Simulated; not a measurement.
# SiCo2Mn, r2SCAN +U with spin-orbit coupling: a self-consistent calculation at fixed positions

Program: an electronic-structure code (development build), plane waves with its own PAW datasets. The cell is strained, with displaced atoms. It was generated, and needn't be a real material.

## Input

Lengths are in Å, energies in eV and positions fractional. Keys for the starting density, mixing and convergence are left out.

```yaml
crystal:
  lattice:
    - [-0.015947, 2.807826, 2.746709]
    - [2.818859, -0.010875, 2.741637]
    - [2.819375, 2.803271, -0.011391]
  atoms:
    - { symbol: Si, position: [0.451243, 0.513385, 0.518223] }
    - { symbol: Co, position: [0.25992, 0.215534, 0.256529], spin: 3, spin_axis: [0.70913, 0.70508, -0.00287] }
    - { symbol: Co, position: [0.778165, 0.727807, 0.725792], spin: 3, spin_axis: [0.70913, 0.70508, -0.00287] }
    - { symbol: Mn, position: [0.971735, 0.073466, 0.936966], spin: 4.5, spin_axis: [0.70913, 0.70508, -0.00287] }
kpoints:
  mp_grid: { grid: [6, 6, 6], shift: [0.0, 0.5, 0.0] }
magnetization:
  noncollinear: true
  spin_orbit: true
scf:
  occupations: { method: gaussian, width: 0.0948 }
hamiltonian:
  pseudopotentials: { kind: paw_fr }
  xc: r2scan
  hubbard:
    projectors: all-electron-ortho-atomic
    sites:
      - { species: Co, l: d, u_eff: 4.43 }
      - { species: Mn, l: d, u_eff: 4.94 }
basis:
  ecutwfc: 500
```

## Result

- Free energy: -14795.1450 eV per cell, -3698.7863 eV per atom (its zero depends on the PAW datasets)
- Energy extrapolated to zero smearing: -14795.1441 eV per cell
- Valence electrons: 53
- k-points at the start of the run: 216
- Spin: spinor wavefunctions
- Total spin moment of the cell: about (5.0, 5.0, 0.0) μB

Electrons near each atom are the smooth valence density's integral over a sphere (radii in Å: Si 1.40, Co 1.39, Mn 1.40). The spheres may overlap, only waves up to 11 Å⁻¹ are summed, and the values aren't ionic charges. The spin moments are the program's own, under a smooth weight round each atom that overlaps its neighbours', so an atom can show some of a neighbour's spin and they needn't add up to the total.

| Atom | Electrons | Spin moment (x, y, z), μB |
|---|---|---|
| Si 1 | 4.07 | -0.03, -0.03, 0.00 |
| Co 2 | 17.27 | 1.18, 1.17, 0.00 |
| Co 3 | 17.41 | 1.13, 1.13, 0.00 |
| Mn 4 | 15.07 | 2.72, 2.71, -0.01 |

Eigenvalues of the Hubbard occupation matrices (spin and orbital together):

- Co 2 3d: 0.21 0.24 0.89 0.90 0.91 0.93 0.94 0.94 0.98 0.98
- Co 3 3d: 0.06 0.65 0.69 0.89 0.90 0.93 0.94 0.96 0.97 0.97
- Mn 4 3d: 0.09 0.10 0.12 0.18 0.19 0.97 0.98 0.98 0.98 0.98

Long-wave Fourier components of the smooth valence density, as the integral over the cell of the density times exp(-iG·r), in electrons:

| h k l | d, Å | Re | Im |
|---|---|---|---|
| 1 0 0 | 3.237 | 10.9 | 1.33 |
| 0 0 1 | 3.231 | 6.14 | 4.32 |
| 0 1 0 | 3.230 | 9.38 | -4.57 |
| 1 1 1 | 3.213 | 9.44 | 1.06 |
| 0 1 1 | 2.827 | -13.0 | -6.56 |
| 1 0 1 | 2.811 | -15.2 | 7.25 |
| 1 1 0 | 2.750 | -13.8 | -4.02 |
| 1 -1 0 | 1.999 | 24.2 | -1.12 |
| 1 1 2 | 1.988 | 25.3 | 6.86 |
| 1 0 -1 | 1.977 | 25.8 | -4.92 |
| 0 1 -1 | 1.968 | 23.5 | -3.27 |
| 1 2 1 | 1.965 | 24.9 | 2.89 |
| 2 1 1 | 1.963 | 25.8 | 1.99 |
| 1 -1 -1 | 1.704 | 4.50 | 2.23 |

This state isn't known to be the ground state.
